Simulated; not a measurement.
# K2TeBr6, PBE: a self-consistent calculation at fixed positions

Program: an electronic-structure code (development build), plane waves with its own PAW datasets. The cell is a known structure type with other elements put in, then strained and with its atoms displaced. It was generated, and needn't be a real material.

## Input

Lengths are in Å, energies in eV and positions fractional. Keys for the starting density, mixing and convergence are left out.

```yaml
crystal:
  lattice:
    - [-0.076324, 5.20205, 5.264647]
    - [5.123935, 0.038804, 5.149519]
    - [5.339092, 5.302079, -0.176353]
  atoms:
    - { symbol: K, position: [0.260257, 0.250713, 0.242191] }
    - { symbol: K, position: [0.741076, 0.756462, 0.752087] }
    - { symbol: Te, position: [0.994654, 0.984759, 0.012024] }
    - { symbol: Br, position: [0.739263, 0.243197, 0.25034] }
    - { symbol: Br, position: [0.244063, 0.751739, 0.238696] }
    - { symbol: Br, position: [0.256772, 0.738678, 0.739244] }
    - { symbol: Br, position: [0.764549, 0.232891, 0.748724] }
    - { symbol: Br, position: [0.25161, 0.240771, 0.751132] }
    - { symbol: Br, position: [0.780374, 0.751742, 0.246203] }
kpoints:
  mp_grid: { grid: [3, 3, 3], shift: [0.0, 0.5, 0.5] }
magnetization:
  spin_polarized: false
scf:
  occupations: { method: cold, width: 0.0197 }
  lower_state_search: "off"
hamiltonian:
  pseudopotentials: { kind: paw }
  xc: pbe
basis:
  ecutwfc: 420
```

## Result

- Free energy: -26762.6234 eV per cell, -2973.6248 eV per atom (its zero depends on the PAW datasets)
- Energy extrapolated to zero smearing: -26762.6234 eV per cell
- Valence electrons: 76
- k-points at the start of the run: 14
- Spin: not polarised

Electrons near each atom are the smooth valence density's integral over a sphere (radii in Å: K 1.40, Te 1.40, Br 1.40). The spheres may overlap, only waves up to 11 Å⁻¹ are summed, and the values aren't ionic charges.

| Atom | Electrons |
|---|---|
| K 1 | 7.78 |
| K 2 | 7.78 |
| Te 3 | 14.13 |
| Br 4 | 6.09 |
| Br 5 | 6.16 |
| Br 6 | 6.06 |
| Br 7 | 6.12 |
| Br 8 | 6.09 |
| Br 9 | 6.22 |

Long-wave Fourier components of the smooth valence density, as its integral over the cell times exp(-iG·r), in electrons:

| h k l | d, Å | Re | Im |
|---|---|---|---|
| 0 0 1 | 6.268 | 14.2 | -0.80 |
| 1 0 0 | 6.111 | 13.8 | 0.19 |
| 1 1 1 | 5.997 | 15.3 | 0.62 |
| 0 1 0 | 5.937 | 14.5 | 1.19 |
| 1 1 0 | 5.289 | 9.36 | 3.82 |
| 0 1 1 | 5.262 | 9.30 | 0.65 |
| 1 0 1 | 5.231 | 9.25 | -1.35 |
| 1 0 -1 | 3.837 | 14.7 | 1.45 |
| 1 1 2 | 3.759 | 14.7 | -2.49 |
| 0 1 -1 | 3.739 | 14.5 | 1.35 |
| 2 1 1 | 3.700 | 14.8 | 2.70 |
| 1 -1 0 | 3.663 | 14.5 | -0.47 |
| 1 2 1 | 3.632 | 14.5 | 1.16 |
| 1 1 -1 | 3.251 | 7.61 | 2.09 |

This state isn't known to be the ground state.
